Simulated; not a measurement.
# Ga2Pt2Mn2, a composed functional: a self-consistent calculation at fixed positions

Program: an electronic-structure code (development build), plane waves with its own PAW datasets. The cell matches entry 1523336 of the Crystallography Open Database, at 1.040 times its volume per atom.

## Input

Lengths are in Å, energies in eV and positions fractional. Keys for the starting density, mixing and convergence are left out.

```yaml
crystal:
  lattice:
    - [4.384306, 0.0, 0.0]
    - [-2.192153, 3.796922, 0.0]
    - [0.0, 0.0, 5.648542]
  atoms:
    - { symbol: Ga, position: [0.3333, 0.6667, 0.75] }
    - { symbol: Ga, position: [0.6666, 0.3333, 0.25] }
    - { symbol: Pt, position: [0.3333, 0.6667, 0.25] }
    - { symbol: Pt, position: [0.6666, 0.3333, 0.75] }
    - { symbol: Mn, position: [0.0, 0.0, 0.0] }
    - { symbol: Mn, position: [0.0, 0.0, 0.5] }
kpoints:
  mp_grid: { grid: [5, 5, 3], shift: [0.0, 0.0, 0.5] }
magnetization:
  spin_polarized: false
scf:
  occupations: { method: methfessel_paxton, width: 0.0631 }
  lower_state_search: "off"
hamiltonian:
  pseudopotentials: { kind: paw }
  xc: { exchange: r2scan, correlation: pbe }
basis:
  ecutwfc: 500
```

## Result

- Free energy: -40454.4441 eV per cell, -6742.4073 eV per atom (its zero depends on the PAW datasets)
- Energy extrapolated to zero smearing: -40454.4437 eV per cell
- Valence electrons: 92
- k-points at the start of the run: 18
- Spin: not polarised

Electrons near each atom are the smooth valence density's integral over a sphere (radii in Å: Ga 1.40, Pt 1.40, Mn 1.40). The spheres may overlap, only waves up to 11 Å⁻¹ are summed, and the values aren't ionic charges.

| Atom | Electrons |
|---|---|
| Ga 1 | 12.24 |
| Ga 2 | 12.24 |
| Pt 3 | 17.04 |
| Pt 4 | 17.04 |
| Mn 5 | 14.13 |
| Mn 6 | 14.13 |

Long-wave Fourier components of the smooth valence density, as its integral over the cell times exp(-iG·r), in electrons:

| h k l | d, Å | Re | Im |
|---|---|---|---|
| 0 1 0 | 3.797 | 0.34 | 0.00 |
| 1 0 0 | 3.797 | 0.32 | -0.01 |
| 1 -1 0 | 3.797 | 0.32 | -0.01 |
| 0 1 1 | 3.151 | 3.58 | 0.00 |
| 0 1 -1 | 3.151 | -3.58 | 0.00 |
| 1 0 1 | 3.151 | -3.57 | 0.00 |
| 1 0 -1 | 3.151 | 3.57 | 0.00 |
| 1 -1 1 | 3.151 | 3.57 | 0.00 |
| 1 -1 -1 | 3.151 | -3.57 | 0.00 |
| 0 0 2 | 2.824 | -18.2 | 0.00 |
| 0 1 2 | 2.266 | 32.1 | 0.00 |
| 0 1 -2 | 2.266 | 32.1 | 0.00 |
| 1 0 2 | 2.266 | 32.1 | 0.00 |
| 1 0 -2 | 2.266 | 32.1 | 0.00 |

This state isn't known to be the ground state.
